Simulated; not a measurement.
# Sb12Co4, r2SCAN: a self-consistent calculation at fixed positions

Program: an electronic-structure code (development build), plane waves with its own PAW datasets. The cell is strained, with displaced atoms. It was generated, and needn't be a real material.

## Input

Lengths are in Å, energies in eV and positions fractional. Keys for the starting density, mixing and convergence are left out.

```yaml
crystal:
  lattice:
    - [-4.592654, 4.497496, 4.633917]
    - [4.486188, -4.47957, 4.509525]
    - [4.573609, 4.460525, -4.61599]
  atoms:
    - { symbol: Sb, position: [0.48712, 0.158022, 0.332027] }
    - { symbol: Sb, position: [0.820905, 0.14824, 0.656059] }
    - { symbol: Sb, position: [0.515087, 0.838762, 0.664483] }
    - { symbol: Sb, position: [0.181621, 0.848495, 0.338602] }
    - { symbol: Sb, position: [0.330194, 0.494187, 0.160645] }
    - { symbol: Sb, position: [0.659685, 0.809122, 0.1554] }
    - { symbol: Sb, position: [0.668077, 0.514909, 0.850392] }
    - { symbol: Sb, position: [0.325777, 0.16709, 0.832536] }
    - { symbol: Sb, position: [0.15407, 0.331021, 0.490838] }
    - { symbol: Sb, position: [0.160623, 0.663469, 0.822417] }
    - { symbol: Sb, position: [0.846733, 0.673976, 0.514464] }
    - { symbol: Sb, position: [0.845643, 0.332878, 0.181791] }
    - { symbol: Co, position: [0.49633, 0.498812, 0.496563] }
    - { symbol: Co, position: [0.002138, 0.995931, 0.504212] }
    - { symbol: Co, position: [0.495819, 0.998431, 0.994371] }
    - { symbol: Co, position: [0.000971, 0.50524, 0.001624] }
kpoints:
  mp_grid: { grid: [3, 3, 3], shift: [0.0, 0.0, 0.5] }
magnetization:
  spin_polarized: false
scf:
  occupations: { method: fermi_dirac }
  lower_state_search: "off"
hamiltonian:
  pseudopotentials: { kind: paw }
  xc: r2scan
basis:
  ecutwfc: 500
```

## Result

- Free energy: -98517.6219 eV per cell, -6157.3514 eV per atom (its zero depends on the PAW datasets)
- Energy extrapolated to zero smearing: -98517.6150 eV per cell
- Valence electrons: 248
- k-points at the start of the run: 14
- Spin: not polarised

Electrons near each atom are the smooth valence density's integral over a sphere (radii in Å: Sb 1.40, Co 1.39). The spheres may overlap, only waves up to 11 Å⁻¹ are summed, and the values aren't ionic charges.

| Atom | Electrons |
|---|---|
| Sb 1 | 13.15 |
| Sb 2 | 13.15 |
| Sb 3 | 13.17 |
| Sb 4 | 13.17 |
| Sb 5 | 13.17 |
| Sb 6 | 13.19 |
| Sb 7 | 13.18 |
| Sb 8 | 13.18 |
| Sb 9 | 13.17 |
| Sb 10 | 13.17 |
| Sb 11 | 13.17 |
| Sb 12 | 13.15 |
| Co 13 | 17.08 |
| Co 14 | 17.19 |
| Co 15 | 17.01 |
| Co 16 | 17.00 |

Long-wave Fourier components of the smooth valence density, as the integral over the cell of the density times exp(-iG·r), in electrons:

| h k l | d, Å | Re | Im |
|---|---|---|---|
| 1 0 -1 | 6.511 | -12.4 | -0.42 |
| 1 0 0 | 6.411 | -11.5 | -1.98 |
| 0 1 -1 | 6.386 | -12.6 | -1.16 |
| 1 -1 0 | 6.383 | -9.90 | 0.37 |
| 0 1 0 | 6.360 | -11.0 | 2.87 |
| 0 0 1 | 6.356 | -13.7 | 0.40 |
| 1 1 -1 | 4.571 | -53.0 | -1.02 |
| 1 -1 -1 | 4.529 | -54.3 | -1.60 |
| 1 -1 1 | 4.479 | -54.1 | 0.10 |
| 2 0 -1 | 3.750 | -15.9 | -0.26 |
| 1 1 -2 | 3.735 | -13.8 | 0.83 |
| 2 -1 -1 | 3.733 | -13.1 | 1.40 |
| 1 0 -2 | 3.718 | -14.6 | 4.27 |
| 2 -1 0 | 3.700 | -15.4 | 0.24 |

This state isn't known to be the ground state. Spin polarisation was switched off, and a magnetic state may lie much lower.
